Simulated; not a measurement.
# Al2As2Au8, r2SCAN: a self-consistent calculation at fixed positions

Program: an electronic-structure code (development build), plane waves with its own PAW datasets. The cell is a slab in vacuum. It was generated, and needn't be a real material.

## Input

Lengths are in Å, energies in eV and positions fractional. Keys for the starting density, mixing and convergence are left out.

```yaml
crystal:
  lattice:
    - [5.658695, 0.0, 0.0]
    - [-2.753094, 4.970131, 0.0]
    - [0.0, 0.0, 25.98279299]
  atoms:
    - { symbol: Al, position: [0.721779, 0.225255, 0.4525467] }
    - { symbol: Al, position: [0.429158, 0.596735, 0.63692171] }
    - { symbol: As, position: [0.398765, 0.582122, 0.48826394] }
    - { symbol: As, position: [0.088019, 0.974559, 0.67286042] }
    - { symbol: Au, position: [0.334389, 0.173469, 0.32713958] }
    - { symbol: Au, position: [0.934349, 0.505745, 0.51647775] }
    - { symbol: Au, position: [0.054623, 0.517261, 0.38861879] }
    - { symbol: Au, position: [0.679703, 0.8163, 0.57093167] }
    - { symbol: Au, position: [0.730806, 0.840627, 0.41540515] }
    - { symbol: Au, position: [0.345092, 0.200163, 0.60755672] }
    - { symbol: Au, position: [0.31539, 0.165361, 0.4710713] }
    - { symbol: Au, position: [0.950565, 0.485303, 0.64509034] }
kpoints:
  mp_grid: { grid: [4, 4, 1], shift: [0.5, 0.0, 0.0] }
magnetization:
  spin_polarized: false
scf:
  occupations: { method: fermi_dirac, width: 0.0149 }
  lower_state_search: "off"
hamiltonian:
  pseudopotentials: { kind: paw }
  xc: r2scan
efield:
  axis: 3
  dipole_correction: true
basis:
  ecutwfc: 500
```

## Result

- Free energy: -116108.7553 eV per cell, -9675.7296 eV per atom (its zero depends on the PAW datasets)
- Energy extrapolated to zero smearing: -116108.7545 eV per cell
- Valence electrons: 188
- k-points at the start of the run: 8
- Spin: not polarised

Electrons near each atom are the smooth valence density's integral over a sphere (radii in Å: Al 1.40, As 1.40, Au 1.40). The spheres may overlap, only waves up to 11 Å⁻¹ are summed, and the values aren't ionic charges.

| Atom | Electrons |
|---|---|
| Al 1 | 2.88 |
| Al 2 | 2.69 |
| As 3 | 14.28 |
| As 4 | 14.10 |
| Au 5 | 17.58 |
| Au 6 | 17.92 |
| Au 7 | 17.69 |
| Au 8 | 17.89 |
| Au 9 | 17.77 |
| Au 10 | 18.09 |
| Au 11 | 18.07 |
| Au 12 | 17.78 |

Long-wave Fourier components of the smooth valence density, as its integral over the cell times exp(-iG·r), in electrons:

| h k l | d, Å | Re | Im |
|---|---|---|---|
| 0 0 1 | 25.983 | -147 | 8.39 |
| 0 0 2 | 12.991 | 55.9 | -8.96 |
| 0 0 3 | 8.661 | 15.9 | 0.11 |
| 0 0 4 | 6.496 | -29.9 | 12.2 |
| 0 0 5 | 5.197 | 2.88 | -18.9 |
| 0 1 0 | 4.970 | -11.7 | -6.59 |
| 1 0 0 | 4.950 | 11.5 | -18.5 |
| 1 -1 0 | 4.885 | 18.5 | -18.4 |
| 0 1 1 | 4.882 | 9.63 | 0.42 |
| 0 1 -1 | 4.882 | 20.1 | -0.52 |
| 1 0 1 | 4.863 | -10.3 | 22.4 |
| 1 0 -1 | 4.863 | 2.20 | -5.15 |
| 1 -1 1 | 4.801 | -6.98 | 7.07 |
| 1 -1 -1 | 4.801 | -19.8 | 5.93 |

This state isn't known to be the ground state.
